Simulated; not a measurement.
# P10Yb2, r2SCAN +U: a self-consistent calculation at fixed positions

Program: an electronic-structure code (development build), plane waves with its own PAW datasets. The cell is a known structure type with other elements put in, then strained and with its atoms displaced. It was generated, and needn't be a real material.

## Input

Lengths are in Å, energies in eV and positions fractional. Keys for the starting density, mixing and convergence are left out.

```yaml
crystal:
  lattice:
    - [4.701968, -0.012606, 0.064744]
    - [-0.024685, 9.526877, -0.10006]
    - [-1.233252, -0.052076, 5.265465]
  atoms:
    - { symbol: P, position: [0.903178, 0.082586, 0.538344] }
    - { symbol: P, position: [0.123266, 0.59466, 0.483452] }
    - { symbol: P, position: [0.102721, 0.920737, 0.452495] }
    - { symbol: P, position: [0.885242, 0.402639, 0.530113] }
    - { symbol: Yb, position: [0.489476, 0.251258, 0.130886] }
    - { symbol: Yb, position: [0.542903, 0.743453, 0.87272] }
    - { symbol: P, position: [0.806677, 0.032155, 0.888814] }
    - { symbol: P, position: [0.202702, 0.553143, 0.112334] }
    - { symbol: P, position: [0.230716, 0.9485, 0.114109] }
    - { symbol: P, position: [0.766458, 0.459553, 0.878755] }
    - { symbol: P, position: [0.189136, 0.255029, 0.574879] }
    - { symbol: P, position: [0.78774, 0.749599, 0.425542] }
kpoints:
  mp_grid: { grid: [4, 2, 4], shift: [0.5, 0.5, 0.0] }
magnetization:
  spin_polarized: false
scf:
  occupations: { method: fermi_dirac }
hamiltonian:
  pseudopotentials: { kind: paw }
  xc: r2scan
  hubbard:
    projectors: all-electron-ortho-atomic
    sites: [{ species: Yb, l: f, u_eff: 4.6 }]
total_charge: 1
basis:
  ecutwfc: 500
```

## Result

- Free energy: -35215.3950 eV per cell, -2934.6162 eV per atom (its zero depends on the PAW datasets)
- Energy extrapolated to zero smearing: -35215.2952 eV per cell
- Valence electrons: 97
- k-points at the start of the run: 16
- Spin: not polarised

Electrons near each atom are the smooth valence density's integral over a sphere (radii in Å: P 1.39, Yb 1.40). The spheres may overlap, only waves up to 11 Å⁻¹ are summed, and the values aren't ionic charges.

| Atom | Electrons |
|---|---|
| P 1 | 5.38 |
| P 2 | 4.96 |
| P 3 | 5.33 |
| P 4 | 5.16 |
| Yb 5 | 22.00 |
| Yb 6 | 22.05 |
| P 7 | 4.65 |
| P 8 | 4.53 |
| P 9 | 4.69 |
| P 10 | 4.59 |
| P 11 | 5.00 |
| P 12 | 4.73 |

Eigenvalues of the Hubbard occupation matrices (for one spin):

- Yb 5 4f: 0.97 0.98 0.99 0.99 0.99 1.00 1.00
- Yb 6 4f: 0.96 0.98 0.98 0.99 0.99 0.99 0.99

Long-wave Fourier components of the smooth valence density, as its integral over the cell times exp(-iG·r), in electrons:

| h k l | d, Å | Re | Im |
|---|---|---|---|
| 0 1 0 | 9.525 | -0.76 | 0.72 |
| 0 0 1 | 5.281 | 19.1 | -0.08 |
| 0 2 0 | 4.763 | -29.9 | -0.90 |
| 0 1 -1 | 4.660 | 21.7 | 2.00 |
| 1 0 0 | 4.593 | -24.6 | 3.90 |
| 0 1 1 | 4.578 | -22.9 | -0.12 |
| 1 -1 0 | 4.153 | 6.64 | -0.54 |
| 1 1 0 | 4.121 | -3.16 | -0.18 |
| 1 0 -1 | 3.906 | -22.7 | 1.57 |
| 1 1 -1 | 3.623 | -28.4 | 2.38 |
| 1 -1 -1 | 3.605 | 29.2 | -4.54 |
| 0 2 -1 | 3.574 | -19.9 | -1.48 |
| 0 2 1 | 3.501 | -17.0 | -0.16 |
| 1 -2 0 | 3.322 | 37.6 | -4.08 |

This state isn't known to be the ground state.
